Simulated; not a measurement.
# GdGa, RPBE with spin-orbit coupling: a self-consistent calculation at fixed positions

Program: an electronic-structure code (development build), plane waves with its own PAW datasets. The cell is a crystal's, with a point defect. It was generated, and needn't be a real material.

## Input

Lengths are in Å, energies in eV and positions fractional. Keys for the starting density, mixing and convergence are left out.

```yaml
crystal:
  lattice:
    - [-0.07787, 2.763867, 2.694702]
    - [2.780685, -0.081418, 2.69825]
    - [2.788876, 2.775605, -0.089609]
  atoms:
    - { symbol: Gd, position: [0.512879, 0.483298, 0.486999], spin: 7, spin_axis: [0.70861, 0.70524, -0.02277] }
    - { symbol: Ga, position: [0.006689, 0.996235, 0.975751] }
kpoints:
  mp_grid: { grid: [6, 6, 6], shift: [0.0, 0.5, 0.0] }
magnetization:
  noncollinear: true
  spin_orbit: true
scf:
  occupations: { method: fermi_dirac }
hamiltonian:
  pseudopotentials: { kind: paw_fr }
  xc: rpbe
basis:
  ecutwfc: 420
```

## Result

- Free energy: -13141.8898 eV per cell, -6570.9449 eV per atom (its zero depends on the PAW datasets)
- Energy extrapolated to zero smearing: -13141.8497 eV per cell
- Valence electrons: 31
- k-points at the start of the run: 216
- Spin: spinor wavefunctions
- Total spin moment of the cell: about (7.1, 2.1, 1.6) μB

Electrons near each atom are the smooth valence density's integral over a sphere (radii in Å: Gd 1.40, Ga 1.40). The spheres may overlap, only waves up to 11 Å⁻¹ are summed, and the values aren't ionic charges. The spin moments are the program's own, under a smooth weight round each atom that overlaps its neighbours', so an atom can show some of a neighbour's spin and they needn't add up to the total.

| Atom | Electrons | Spin moment (x, y, z), μB |
|---|---|---|
| Gd 1 | 15.89 | 6.33, 1.89, 1.45 |
| Ga 2 | 12.23 | 0.13, 0.04, 0.03 |

Long-wave Fourier components of the smooth valence density, as its integral over the cell times exp(-iG·r), in electrons:

| h k l | d, Å | Re | Im |
|---|---|---|---|
| 0 0 1 | 3.266 | -1.72 | 0.54 |
| 0 1 0 | 3.251 | -1.57 | -0.95 |
| 1 0 0 | 3.245 | -1.59 | 0.50 |
| 1 1 1 | 3.127 | -1.49 | 0.11 |
| 0 1 1 | 2.822 | 18.2 | 3.35 |
| 1 0 1 | 2.809 | 18.4 | 0.98 |
| 1 1 0 | 2.739 | 18.1 | 0.06 |
| 1 -1 0 | 2.017 | 13.4 | -1.68 |
| 1 0 -1 | 1.997 | 13.2 | -2.38 |
| 0 1 -1 | 1.995 | 13.3 | -0.73 |
| 1 1 2 | 1.966 | 12.8 | 3.11 |
| 1 2 1 | 1.935 | 12.7 | 2.35 |
| 2 1 1 | 1.928 | 12.8 | 0.77 |
| 1 -1 -1 | 1.718 | 1.13 | 0.00 |

This state isn't known to be the ground state.
